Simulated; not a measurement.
# V8Zr4, r2SCAN: a self-consistent calculation at fixed positions

Program: an electronic-structure code (development build), plane waves with its own PAW datasets. The cell is a slab in vacuum. It was generated, and needn't be a real material.

## Input

Lengths are in Å, energies in eV and positions fractional. Keys for the starting density, mixing and convergence are left out.

```yaml
crystal:
  lattice:
    - [5.235448, 0.0, 0.0]
    - [-2.613853, -4.560853, 0.0]
    - [0.0, 0.0, 23.958336]
  atoms:
    - { symbol: V, position: [0.809997, 0.680413, 0.35644604] }
    - { symbol: V, position: [0.479227, 0.023587, 0.53672535] }
    - { symbol: V, position: [0.143227, 0.835531, 0.44573506] }
    - { symbol: V, position: [0.792703, 0.162474, 0.62131034] }
    - { symbol: V, position: [0.312797, 0.669661, 0.35478257] }
    - { symbol: V, position: [0.985304, 0.007501, 0.53676396] }
    - { symbol: V, position: [0.298788, 0.177978, 0.35715068] }
    - { symbol: V, position: [0.973274, 0.512968, 0.53523885] }
    - { symbol: Zr, position: [0.80365, 0.186195, 0.42206848] }
    - { symbol: Zr, position: [0.482006, 0.522243, 0.59980353] }
    - { symbol: Zr, position: [0.481119, 0.519456, 0.46855302] }
    - { symbol: Zr, position: [0.138277, 0.84911, 0.64521743] }
kpoints:
  mp_grid: { grid: [4, 4, 1], shift: [0.0, 0.5, 0.0] }
magnetization:
  spin_polarized: false
scf:
  occupations: { method: fermi_dirac }
  lower_state_search: "off"
hamiltonian:
  pseudopotentials: { kind: paw }
  xc: r2scan
efield:
  axis: 3
  dipole_correction: true
basis:
  ecutwfc: 500
```

## Result

- Free energy: -40109.0649 eV per cell, -3342.4221 eV per atom (its zero depends on the PAW datasets)
- Energy extrapolated to zero smearing: -40108.7288 eV per cell
- Valence electrons: 152
- k-points at the start of the run: 8
- Spin: not polarised

Electrons near each atom are the smooth valence density's integral over a sphere (radii in Å: V 1.40, Zr 1.40). The spheres may overlap, only waves up to 11 Å⁻¹ are summed, and the values aren't ionic charges.

| Atom | Electrons |
|---|---|
| V 1 | 12.13 |
| V 2 | 12.40 |
| V 3 | 12.31 |
| V 4 | 12.14 |
| V 5 | 12.12 |
| V 6 | 12.36 |
| V 7 | 12.13 |
| V 8 | 12.36 |
| Zr 9 | 9.97 |
| Zr 10 | 10.00 |
| Zr 11 | 10.01 |
| Zr 12 | 9.95 |

Long-wave Fourier components of the smooth valence density, as its integral over the cell times exp(-iG·r), in electrons:

| h k l | d, Å | Re | Im |
|---|---|---|---|
| 0 0 1 | 23.958 | -122 | -8.66 |
| 0 0 2 | 11.979 | 53.1 | 7.41 |
| 0 0 3 | 7.986 | 9.34 | 4.41 |
| 0 0 4 | 5.990 | -31.9 | -17.7 |
| 0 0 5 | 4.792 | 15.2 | 21.9 |
| 0 1 0 | 4.561 | 7.66 | 9.29 |
| 1 0 0 | 4.542 | 7.64 | -6.94 |
| 1 -1 0 | 4.539 | -4.29 | -11.0 |
| 0 1 1 | 4.480 | 0.21 | 1.54 |
| 0 1 -1 | 4.480 | -14.1 | -13.1 |
| 1 0 1 | 4.463 | -15.5 | 8.01 |
| 1 0 -1 | 4.463 | 1.65 | -0.36 |
| 1 -1 1 | 4.460 | 0.62 | 0.45 |
| 1 -1 -1 | 4.460 | 9.64 | 15.7 |

This state isn't known to be the ground state.
